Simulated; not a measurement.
# AuTb2B4Al6, PBE: a self-consistent calculation at fixed positions

Program: an electronic-structure code (development build), plane waves with its own PAW datasets. The cell is a known structure type with other elements put in, then strained and with its atoms displaced. It was generated, and needn't be a real material.

## Input

Lengths are in Å, energies in eV and positions fractional. Keys for the starting density, mixing and convergence are left out.

```yaml
crystal:
  lattice:
    - [1.968538, 3.409847, 4.9e-05]
    - [-1.96862, 3.409894, -6.2e-05]
    - [0.000474, -2.273279, 15.82808]
  atoms:
    - { symbol: Au, position: [0.01167, 0.006632, 0.004848] }
    - { symbol: Tb, position: [0.491505, 0.474082, 0.307364] }
    - { symbol: Tb, position: [0.550969, 0.580024, 0.683509] }
    - { symbol: B, position: [0.132707, 0.164457, 0.39684] }
    - { symbol: B, position: [0.865371, 0.845409, 0.593113] }
    - { symbol: Al, position: [0.756154, 0.664395, 0.049239] }
    - { symbol: Al, position: [0.314706, 0.349122, 0.954715] }
    - { symbol: Al, position: [0.816992, 0.808708, 0.431582] }
    - { symbol: Al, position: [0.231204, 0.179448, 0.547629] }
    - { symbol: B, position: [0.726444, 0.767199, 0.209337] }
    - { symbol: B, position: [0.297607, 0.232402, 0.792964] }
    - { symbol: Al, position: [0.035291, 0.04965, 0.146816] }
    - { symbol: Al, position: [0.97041, 0.892509, 0.845306] }
kpoints:
  mp_grid: { grid: [5, 5, 2], shift: [0.0, 0.0, 0.5] }
magnetization:
  spin_polarized: false
scf:
  occupations: { method: fermi_dirac }
  lower_state_search: "off"
hamiltonian:
  pseudopotentials: { kind: paw }
  xc: pbe
basis:
  ecutwfc: 420
```

## Result

- Free energy: -36874.0310 eV per cell, -2836.4639 eV per atom (its zero depends on the PAW datasets)
- Energy extrapolated to zero smearing: -36873.2493 eV per cell
- Valence electrons: 87
- k-points at the start of the run: 25
- Spin: not polarised

Electrons near each atom are the smooth valence density's integral over a sphere (radii in Å: Au 1.40, Tb 1.40, B 1.15, Al 1.40). The spheres may overlap, only waves up to 11 Å⁻¹ are summed, and the values aren't ionic charges.

| Atom | Electrons |
|---|---|
| Au 1 | 18.77 |
| Tb 2 | 16.95 |
| Tb 3 | 16.86 |
| B 4 | 2.70 |
| B 5 | 2.63 |
| Al 6 | 2.93 |
| Al 7 | 2.73 |
| Al 8 | 2.20 |
| Al 9 | 2.15 |
| B 10 | 2.51 |
| B 11 | 2.49 |
| Al 12 | 2.43 |
| Al 13 | 2.15 |

Long-wave Fourier components of the smooth valence density, as its integral over the cell times exp(-iG·r), in electrons:

| h k l | d, Å | Re | Im |
|---|---|---|---|
| 0 0 1 | 15.828 | 4.71 | -1.47 |
| 0 0 2 | 7.914 | -4.20 | -2.02 |
| 0 0 3 | 5.276 | 40.1 | 0.58 |
| 0 0 4 | 3.957 | 12.6 | -2.36 |
| 1 1 -1 | 3.401 | -2.32 | 5.68 |
| 0 1 0 | 3.401 | -7.47 | 3.81 |
| 1 0 0 | 3.401 | -8.63 | 2.46 |
| 1 1 0 | 3.375 | 28.3 | -7.16 |
| 0 1 -1 | 3.375 | 25.3 | -3.17 |
| 1 0 -1 | 3.375 | 22.2 | -2.21 |
| 1 1 -2 | 3.277 | 5.90 | 2.01 |
| 1 0 1 | 3.277 | 18.0 | -2.25 |
| 0 1 1 | 3.277 | 13.7 | -1.07 |
| 1 1 1 | 3.209 | 13.0 | -2.28 |

This state isn't known to be the ground state.
